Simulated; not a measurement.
# Ce4Zn4Sn4, PBE +U: a self-consistent calculation at fixed positions

Program: an electronic-structure code (development build), plane waves with its own PAW datasets. The cell is a known structure type with other elements put in, at an estimated volume. It was generated, and needn't be a real material.

## Input

Lengths are in Å, energies in eV and positions fractional. Keys for the starting density, mixing and convergence are left out.

```yaml
crystal:
  lattice:
    - [4.84588791, 0.0, 7.94080195]
    - [-2.42294446, 4.19666417, 0.0]
    - [4.84588791, 0.0, -7.94080195]
  atoms:
    - { symbol: Ce, position: [0.1235, 0.0, 0.8765], spin: 1.0 }
    - { symbol: Ce, position: [0.6235, 0.0, 0.3765], spin: 1.0 }
    - { symbol: Ce, position: [0.3735, 0.0, 0.6265], spin: 1.0 }
    - { symbol: Ce, position: [0.8735, 0.0, 0.1265], spin: 1.0 }
    - { symbol: Zn, position: [0.19255, 0.6667, 0.14075] }
    - { symbol: Zn, position: [0.69255, 0.6667, 0.64075] }
    - { symbol: Zn, position: [0.1092, 0.3333, 0.5574] }
    - { symbol: Zn, position: [0.6092, 0.3333, 0.0574] }
    - { symbol: Sn, position: [0.40015, 0.6667, 0.93315] }
    - { symbol: Sn, position: [0.90015, 0.6667, 0.43315] }
    - { symbol: Sn, position: [0.3168, 0.3333, 0.3498] }
    - { symbol: Sn, position: [0.8168, 0.3333, 0.8498] }
kpoints:
  mp_grid: { grid: [3, 4, 3], shift: [0.0, 0.0, 0.0] }
magnetization:
  spin_polarized: true
scf:
  occupations: { method: fermi_dirac, width: 0.1301 }
hamiltonian:
  pseudopotentials: { kind: paw }
  xc: pbe
  hubbard:
    projectors: all-electron-ortho-atomic
    sites: [{ species: Ce, l: f, u_eff: 6.47 }]
basis:
  ecutwfc: 420
```

## Result

- Free energy: -63678.7095 eV per cell, -5306.5591 eV per atom (its zero depends on the PAW datasets)
- Energy extrapolated to zero smearing: -63678.4580 eV per cell
- Valence electrons: 152
- k-points at the start of the run: 19
- Spin: collinear
- Total spin moment of the cell: about 4.8 μB

Electrons near each atom are the smooth valence density's integral over a sphere (radii in Å: Ce 1.40, Zn 1.40, Sn 1.40). The spheres may overlap, only waves up to 11 Å⁻¹ are summed, and the values aren't ionic charges. The spin moments are the program's own, from other spheres that don't overlap.

| Atom | Electrons | Spin moment, μB |
|---|---|---|
| Ce 1 | 9.28 | 1.06 |
| Ce 2 | 9.28 | 1.06 |
| Ce 3 | 9.28 | 1.05 |
| Ce 4 | 9.28 | 1.05 |
| Zn 5 | 11.16 | 0.01 |
| Zn 6 | 11.16 | 0.01 |
| Zn 7 | 11.16 | 0.01 |
| Zn 8 | 11.16 | 0.01 |
| Sn 9 | 12.26 | 0.00 |
| Sn 10 | 12.26 | 0.00 |
| Sn 11 | 12.26 | 0.00 |
| Sn 12 | 12.26 | 0.00 |

Long-wave Fourier components of the smooth valence density, as the integral over the cell of the density times exp(-iG·r), in electrons:

| h k l | d, Å | Re | Im |
|---|---|---|---|
| 0 1 0 | 4.197 | -12.2 | 0.01 |
| 1 -1 1 | 4.197 | -12.2 | -0.01 |
| 1 0 1 | 4.197 | -12.2 | -0.01 |
| 2 0 -2 | 3.970 | 40.8 | -8.23 |
| 1 -1 -1 | 3.710 | -17.2 | 1.85 |
| 1 1 -1 | 3.710 | 17.2 | -1.86 |
| 0 1 -2 | 3.710 | -17.2 | 1.86 |
| 2 -1 0 | 3.710 | 17.2 | -1.85 |
| 0 0 2 | 3.710 | 17.2 | 1.86 |
| 2 0 0 | 3.710 | -17.2 | 1.86 |
| 2 -1 -2 | 2.884 | -44.2 | 3.01 |
| 2 1 -2 | 2.884 | -44.2 | 3.01 |
| 1 1 -3 | 2.884 | -44.2 | 3.02 |
| 3 -1 -1 | 2.884 | -44.2 | 3.01 |

This state isn't known to be the ground state. An open f shell has many self-consistent states, and a run often ends in a higher one.
